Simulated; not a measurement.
# As2Mn2Yb, PBE: a self-consistent calculation at fixed positions

Program: an electronic-structure code (development build), plane waves with its own PAW datasets. The cell is strained, with displaced atoms. It was generated, and needn't be a real material.

## Input

Lengths are in Å, energies in eV and positions fractional. Keys for the starting density, mixing and convergence are left out.

```yaml
crystal:
  lattice:
    - [2.123617, 3.751804, 0.011374]
    - [-2.054872, 3.712114, 0.002647]
    - [0.014382, 0.01334, 6.925397]
  atoms:
    - { symbol: As, position: [0.307662, 0.319338, 0.252863] }
    - { symbol: As, position: [0.660567, 0.651502, 0.686749] }
    - { symbol: Mn, position: [0.325034, 0.373214, 0.619582] }
    - { symbol: Mn, position: [0.718452, 0.696558, 0.351783] }
    - { symbol: Yb, position: [0.979678, 0.947155, 0.940824] }
kpoints:
  mp_grid: { grid: [5, 5, 3], shift: [0.5, 0.5, 0.5] }
magnetization:
  spin_polarized: false
scf:
  occupations: { method: fermi_dirac }
  lower_state_search: "off"
hamiltonian:
  pseudopotentials: { kind: paw }
  xc: pbe
basis:
  ecutwfc: 420
```

## Result

- Free energy: -31305.1209 eV per cell, -6261.0242 eV per atom (its zero depends on the PAW datasets)
- Energy extrapolated to zero smearing: -31304.9294 eV per cell
- Valence electrons: 84
- k-points at the start of the run: 38
- Spin: not polarised

Electrons near each atom are the smooth valence density's integral over a sphere (radii in Å: As 1.40, Mn 1.40, Yb 1.40). The spheres may overlap, only waves up to 11 Å⁻¹ are summed, and the values aren't ionic charges.

| Atom | Electrons |
|---|---|
| As 1 | 14.21 |
| As 2 | 14.35 |
| Mn 3 | 14.45 |
| Mn 4 | 14.53 |
| Yb 5 | 21.96 |

Long-wave Fourier components of the smooth valence density, as its integral over the cell times exp(-iG·r), in electrons:

| h k l | d, Å | Re | Im |
|---|---|---|---|
| 0 0 1 | 6.925 | -3.59 | 5.25 |
| 1 1 0 | 3.731 | -9.64 | 11.0 |
| 1 0 0 | 3.675 | 0.52 | 2.36 |
| 0 1 0 | 3.617 | -6.00 | 7.53 |
| 0 0 2 | 3.463 | -8.14 | 4.15 |
| 1 1 1 | 3.290 | 26.6 | 21.1 |
| 1 1 -1 | 3.280 | 21.9 | -7.93 |
| 1 0 1 | 3.254 | 19.2 | 2.50 |
| 1 0 -1 | 3.239 | 26.6 | -3.58 |
| 0 1 -1 | 3.208 | 31.0 | -0.74 |
| 0 1 1 | 3.204 | 19.1 | 3.92 |
| 1 1 2 | 2.543 | 23.1 | 12.5 |
| 1 1 -2 | 2.534 | 17.7 | -0.29 |
| 1 0 2 | 2.527 | 4.98 | 16.9 |

This state isn't known to be the ground state.
